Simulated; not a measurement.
# H4Cd6O2K2, a composed functional: a self-consistent calculation at fixed positions

Program: an electronic-structure code (development build), plane waves with its own PAW datasets. The cell is a known structure type with other elements put in, then strained and with its atoms displaced. It was generated, and needn't be a real material.

## Input

Lengths are in Å, energies in eV and positions fractional. Keys for the starting density, mixing and convergence are left out.

```yaml
crystal:
  lattice:
    - [4.120581, 0.000162, -0.001855]
    - [0.000352, 8.940846, 0.002586]
    - [0.278122, 0.002237, 7.6968]
  atoms:
    - { symbol: H, position: [0.383182, 0.792524, 0.37329] }
    - { symbol: H, position: [0.878305, 0.211118, 0.869725] }
    - { symbol: H, position: [0.371492, 0.645807, 0.332791] }
    - { symbol: H, position: [0.873482, 0.345814, 0.846722] }
    - { symbol: Cd, position: [0.390404, 0.034549, 0.002336] }
    - { symbol: Cd, position: [0.892088, 0.968942, 0.502776] }
    - { symbol: O, position: [0.386162, 0.729924, 0.289664] }
    - { symbol: O, position: [0.893396, 0.266839, 0.799514] }
    - { symbol: Cd, position: [0.919922, 0.450379, 0.405851] }
    - { symbol: Cd, position: [0.44429, 0.543902, 0.905871] }
    - { symbol: K, position: [0.907718, 0.759659, 0.125306] }
    - { symbol: K, position: [0.410969, 0.232066, 0.625382] }
    - { symbol: Cd, position: [0.165756, 0.245304, 0.206326] }
    - { symbol: Cd, position: [0.658903, 0.752221, 0.699082] }
kpoints:
  mp_grid: { grid: [5, 2, 3], shift: [0.0, 0.5, 0.0] }
magnetization:
  spin_polarized: false
scf:
  occupations: { method: fermi_dirac }
  lower_state_search: "off"
hamiltonian:
  pseudopotentials: { kind: paw }
  xc:
    exchange: { pbe: { weight: 1.0, kappa: 0.56, mu: 0.196 } }
    correlation: lda
basis:
  ecutwfc: 420
```

## Result

- Free energy: -54011.2884 eV per cell, -3857.9492 eV per atom (its zero depends on the PAW datasets)
- Energy extrapolated to zero smearing: -54011.2218 eV per cell
- Valence electrons: 154
- k-points at the start of the run: 15
- Spin: not polarised

Electrons near each atom are the smooth valence density's integral over a sphere (radii in Å: H 0.66, Cd 1.40, O 0.95, K 1.40). The spheres may overlap, only waves up to 11 Å⁻¹ are summed, and the values aren't ionic charges.

| Atom | Electrons |
|---|---|
| H 1 | 1.42 |
| H 2 | 1.92 |
| H 3 | 1.53 |
| H 4 | 1.64 |
| Cd 5 | 18.77 |
| Cd 6 | 18.77 |
| O 7 | 6.30 |
| O 8 | 6.44 |
| Cd 9 | 18.78 |
| Cd 10 | 18.78 |
| K 11 | 7.96 |
| K 12 | 7.95 |
| Cd 13 | 18.82 |
| Cd 14 | 18.81 |

Long-wave Fourier components of the smooth valence density, as its integral over the cell times exp(-iG·r), in electrons:

| h k l | d, Å | Re | Im |
|---|---|---|---|
| 0 1 0 | 8.941 | 1.13 | -1.06 |
| 0 0 1 | 7.697 | -0.42 | -0.32 |
| 0 1 1 | 5.835 | -17.1 | -3.45 |
| 0 1 -1 | 5.832 | 16.1 | -3.68 |
| 0 2 0 | 4.470 | -0.41 | -1.07 |
| 1 0 0 | 4.118 | -1.40 | 1.68 |
| 0 2 1 | 3.867 | 7.20 | -24.1 |
| 0 2 -1 | 3.865 | -6.25 | -25.3 |
| 0 0 2 | 3.849 | 7.77 | 6.01 |
| 1 1 0 | 3.740 | -23.7 | -20.8 |
| 1 -1 0 | 3.740 | 26.0 | 16.1 |
| 1 0 1 | 3.686 | -52.6 | -58.3 |
| 1 0 -1 | 3.578 | -10.3 | -1.44 |
| 0 1 2 | 3.536 | 21.2 | -29.6 |

This state isn't known to be the ground state.
